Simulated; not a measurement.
# Ag2Hg2As2S6, a composed functional: a self-consistent calculation at fixed positions

Program: an electronic-structure code (development build), plane waves with its own PAW datasets. The cell is a slab in vacuum. It was generated, and needn't be a real material.

## Input

Lengths are in Å, energies in eV and positions fractional. Keys for the starting density, mixing and convergence are left out.

```yaml
crystal:
  lattice:
    - [6.674439, 0.0, 0.0]
    - [-3.214086, -5.82842, 0.0]
    - [0.0, 0.0, 22.17951692]
  atoms:
    - { symbol: Ag, position: [0.202546, 0.156313, 0.45671868] }
    - { symbol: Ag, position: [0.397804, 0.444474, 0.61676352] }
    - { symbol: Hg, position: [0.753753, 0.104498, 0.60628013] }
    - { symbol: Hg, position: [0.858967, 0.494997, 0.44217686] }
    - { symbol: As, position: [0.527659, 0.819863, 0.4445114] }
    - { symbol: As, position: [0.069323, 0.764979, 0.60339817] }
    - { symbol: S, position: [0.524641, 0.505733, 0.39942216] }
    - { symbol: S, position: [0.773771, 0.789614, 0.55919008] }
    - { symbol: S, position: [0.082433, 0.496425, 0.54258424] }
    - { symbol: S, position: [0.244973, 0.811169, 0.38323648] }
    - { symbol: S, position: [0.858569, 0.098328, 0.39771107] }
    - { symbol: S, position: [0.36514, 0.113535, 0.55856423] }
kpoints:
  mp_grid: { grid: [3, 3, 1], shift: [0.5, 0.0, 0.0] }
magnetization:
  spin_polarized: false
scf:
  occupations: { method: fermi_dirac }
  lower_state_search: "off"
hamiltonian:
  pseudopotentials: { kind: paw }
  xc:
    exchange: { pbe: { weight: 1.0, kappa: 0.942, mu: 0.1575 } }
    correlation: pbesol
efield:
  axis: 3
  dipole_correction: true
  amplitude: 0.257
basis:
  ecutwfc: 420
```

## Result

- Free energy: -57579.8588 eV per cell, -4798.3216 eV per atom (its zero depends on the PAW datasets)
- Energy extrapolated to zero smearing: -57579.7736 eV per cell
- Valence electrons: 144
- k-points at the start of the run: 5
- Spin: not polarised

Electrons near each atom are the smooth valence density's integral over a sphere (radii in Å: Ag 1.40, Hg 1.40, As 1.40, S 1.32). The spheres may overlap, only waves up to 11 Å⁻¹ are summed, and the values aren't ionic charges.

| Atom | Electrons |
|---|---|
| Ag 1 | 17.95 |
| Ag 2 | 17.89 |
| Hg 3 | 18.51 |
| Hg 4 | 18.51 |
| As 5 | 14.03 |
| As 6 | 14.03 |
| S 7 | 5.25 |
| S 8 | 5.30 |
| S 9 | 5.23 |
| S 10 | 5.14 |
| S 11 | 5.19 |
| S 12 | 5.23 |

Long-wave Fourier components of the smooth valence density, as its integral over the cell times exp(-iG·r), in electrons:

| h k l | d, Å | Re | Im |
|---|---|---|---|
| 0 0 1 | 22.180 | -123 | 11.3 |
| 0 0 2 | 11.090 | 68.4 | -13.2 |
| 0 0 3 | 7.393 | -6.00 | 1.81 |
| 1 0 0 | 5.845 | 2.00 | -0.20 |
| 0 1 0 | 5.828 | -2.20 | -2.65 |
| 1 -1 0 | 5.739 | 3.96 | 1.64 |
| 1 0 1 | 5.652 | -2.83 | -0.93 |
| 1 0 -1 | 5.652 | -3.29 | 1.54 |
| 0 1 1 | 5.637 | 4.84 | 2.64 |
| 0 1 -1 | 5.637 | -2.07 | 2.30 |
| 1 -1 1 | 5.556 | -7.06 | 3.11 |
| 1 -1 -1 | 5.556 | 0.51 | -3.23 |
| 0 0 4 | 5.545 | -39.9 | 19.2 |
| 1 0 2 | 5.170 | 4.85 | 0.20 |

This state isn't known to be the ground state.
